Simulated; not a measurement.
# Be5Au, PBE: a self-consistent calculation at fixed positions

Program: an electronic-structure code (development build), plane waves with its own PAW datasets. The cell is strained, with displaced atoms. It was generated, and needn't be a real material.

## Input

Lengths are in Å, energies in eV and positions fractional. Keys for the starting density, mixing and convergence are left out.

```yaml
crystal:
  lattice:
    - [-0.003156, 3.109017, 3.107287]
    - [3.051842, 0.014201, 3.08993]
    - [2.938475, 2.978293, 0.127568]
  atoms:
    - { symbol: Be, position: [0.644801, 0.691794, 0.604291] }
    - { symbol: Be, position: [0.192041, 0.61983, 0.564269] }
    - { symbol: Be, position: [0.685626, 0.515895, 0.106079] }
    - { symbol: Be, position: [0.688322, 0.045128, 0.618815] }
    - { symbol: Au, position: [0.028366, 0.069921, 0.89258] }
    - { symbol: Be, position: [0.184557, 0.343395, 0.257057] }
kpoints:
  mp_grid: { grid: [5, 5, 5], shift: [0.0, 0.0, 0.0] }
magnetization:
  spin_polarized: false
scf:
  occupations: { method: fermi_dirac }
  lower_state_search: "off"
hamiltonian:
  pseudopotentials: { kind: paw }
  xc: pbe
basis:
  ecutwfc: 420
```

## Result

- Free energy: -13610.8677 eV per cell, -2268.4780 eV per atom (its zero depends on the PAW datasets)
- Energy extrapolated to zero smearing: -13610.8516 eV per cell
- Valence electrons: 29
- k-points at the start of the run: 63
- Spin: not polarised

Electrons near each atom are the smooth valence density's integral over a sphere (radii in Å: Be 1.31, Au 1.40). The spheres may overlap, only waves up to 11 Å⁻¹ are summed, and the values aren't ionic charges.

| Atom | Electrons |
|---|---|
| Be 1 | 2.71 |
| Be 2 | 2.49 |
| Be 3 | 2.89 |
| Be 4 | 2.65 |
| Au 5 | 18.37 |
| Be 6 | 2.26 |

Long-wave Fourier components of the smooth valence density, as its integral over the cell times exp(-iG·r), in electrons:

| h k l | d, Å | Re | Im |
|---|---|---|---|
| 1 0 0 | 3.546 | 12.5 | -1.49 |
| 1 1 1 | 3.541 | 12.8 | -0.39 |
| 0 1 0 | 3.521 | 10.4 | -4.99 |
| 0 0 1 | 3.347 | 8.50 | 8.11 |
| 1 0 1 | 3.032 | 9.70 | 5.46 |
| 1 1 0 | 3.031 | 8.99 | -6.69 |
| 0 1 1 | 2.994 | 10.1 | 2.89 |
| 2 1 1 | 2.198 | 8.31 | -0.77 |
| 1 -1 0 | 2.174 | 7.84 | 2.34 |
| 1 2 1 | 2.171 | 7.56 | -2.88 |
| 0 1 -1 | 2.093 | 3.47 | -7.04 |
| 1 0 -1 | 2.090 | 5.09 | -5.56 |
| 1 1 2 | 2.089 | 5.71 | 5.09 |
| 2 0 1 | 1.865 | 5.81 | 1.85 |

This state isn't known to be the ground state.
